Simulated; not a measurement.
# Cu2Tm2Sn2Ba2Ge4H2, a composed functional +U: a self-consistent calculation at fixed positions

Program: an electronic-structure code (development build), plane waves with its own PAW datasets. The cell is a stack of two films. It was generated, and needn't be a real material.

## Input

Lengths are in Å, energies in eV and positions fractional. Keys for the starting density, mixing and convergence are left out.

```yaml
crystal:
  lattice:
    - [4.469506, -0.014239, 0.003568]
    - [2.247081, -3.873897, -0.006155]
    - [0.015461, 0.039724, 19.380898]
  atoms:
    - { symbol: Cu, position: [0.65425, 0.55877, 0.050964] }
    - { symbol: Cu, position: [0.974288, 0.895851, 0.247498] }
    - { symbol: Tm, position: [0.322821, 0.219093, 0.350255] }
    - { symbol: Tm, position: [0.297971, 0.241195, 0.15609] }
    - { symbol: Sn, position: [0.673261, 0.550912, 0.251569] }
    - { symbol: Sn, position: [0.994701, 0.869089, 0.045757] }
    - { symbol: Ba, position: [0.688452, 0.351517, 0.438088] }
    - { symbol: Ba, position: [0.730071, 0.349366, 0.713457] }
    - { symbol: Ge, position: [0.376115, 0.031968, 0.58631] }
    - { symbol: Ge, position: [0.347376, 0.025009, 0.859749] }
    - { symbol: Ge, position: [0.029043, 0.702178, 0.559022] }
    - { symbol: Ge, position: [0.04245, 0.698603, 0.837172] }
    - { symbol: H, position: [0.346064, 0.045857, 0.677383] }
    - { symbol: H, position: [0.351739, 0.048062, 0.950292] }
kpoints:
  mp_grid: { grid: [5, 5, 1], shift: [0.0, 0.0, 0.5] }
magnetization:
  spin_polarized: false
scf:
  occupations: { method: fermi_dirac }
hamiltonian:
  pseudopotentials: { kind: paw }
  xc: { exchange: { rpw86: 0.38, slater: 0.62 }, correlation: lda }
  hubbard:
    projectors: all-electron-ortho-atomic
    sites:
      - { species: Cu, l: d, u_eff: 3.59 }
      - { species: Tm, l: f, u_eff: 6.57 }
basis:
  ecutwfc: 420
```

## Result

- Free energy: -79703.1477 eV per cell, -5693.0820 eV per atom (its zero depends on the PAW datasets)
- Energy extrapolated to zero smearing: -79702.8950 eV per cell
- Valence electrons: 190
- k-points at the start of the run: 13
- Spin: not polarised

Electrons near each atom are the smooth valence density's integral over a sphere (radii in Å: Cu 1.40, Tm 1.40, Sn 1.40, Ba 1.40, Ge 1.40, H 0.66). The spheres may overlap, only waves up to 11 Å⁻¹ are summed, and the values aren't ionic charges.

| Atom | Electrons |
|---|---|
| Cu 1 | 18.53 |
| Cu 2 | 18.68 |
| Tm 3 | 21.16 |
| Tm 4 | 20.87 |
| Sn 5 | 12.56 |
| Sn 6 | 12.29 |
| Ba 7 | 7.54 |
| Ba 8 | 7.34 |
| Ge 9 | 12.96 |
| Ge 10 | 12.89 |
| Ge 11 | 12.89 |
| Ge 12 | 12.88 |
| H 13 | 0.67 |
| H 14 | 0.58 |

Eigenvalues of the Hubbard occupation matrices (for one spin):

- Cu 1 3d: 0.97 0.97 0.99 0.99 0.99
- Cu 2 3d: 0.97 0.98 0.98 0.99 0.99
- Tm 3 4f: 0.49 0.99 0.99 0.99 0.99 1.00 1.00
- Tm 4 4f: 0.35 1.00 1.00 1.00 1.00 1.00 1.00

Long-wave Fourier components of the smooth valence density, as its integral over the cell times exp(-iG·r), in electrons:

| h k l | d, Å | Re | Im |
|---|---|---|---|
| 0 0 1 | 19.381 | 11.2 | -38.1 |
| 0 0 2 | 9.690 | -14.8 | -11.6 |
| 0 0 3 | 6.460 | -8.35 | 14.4 |
| 0 0 4 | 4.845 | -11.5 | -46.4 |
| 1 1 0 | 3.880 | -22.7 | 6.36 |
| 0 0 5 | 3.876 | 15.8 | -23.9 |
| 0 1 0 | 3.867 | 9.88 | -0.91 |
| 1 0 0 | 3.859 | 2.76 | -21.5 |
| 1 1 -1 | 3.805 | 3.75 | -13.4 |
| 1 1 1 | 3.804 | 13.3 | -8.11 |
| 0 1 -1 | 3.795 | 13.3 | 8.88 |
| 0 1 1 | 3.789 | -26.1 | 18.4 |
| 1 0 1 | 3.787 | 2.79 | 11.6 |
| 1 0 -1 | 3.782 | 1.99 | 5.21 |

This state isn't known to be the ground state.
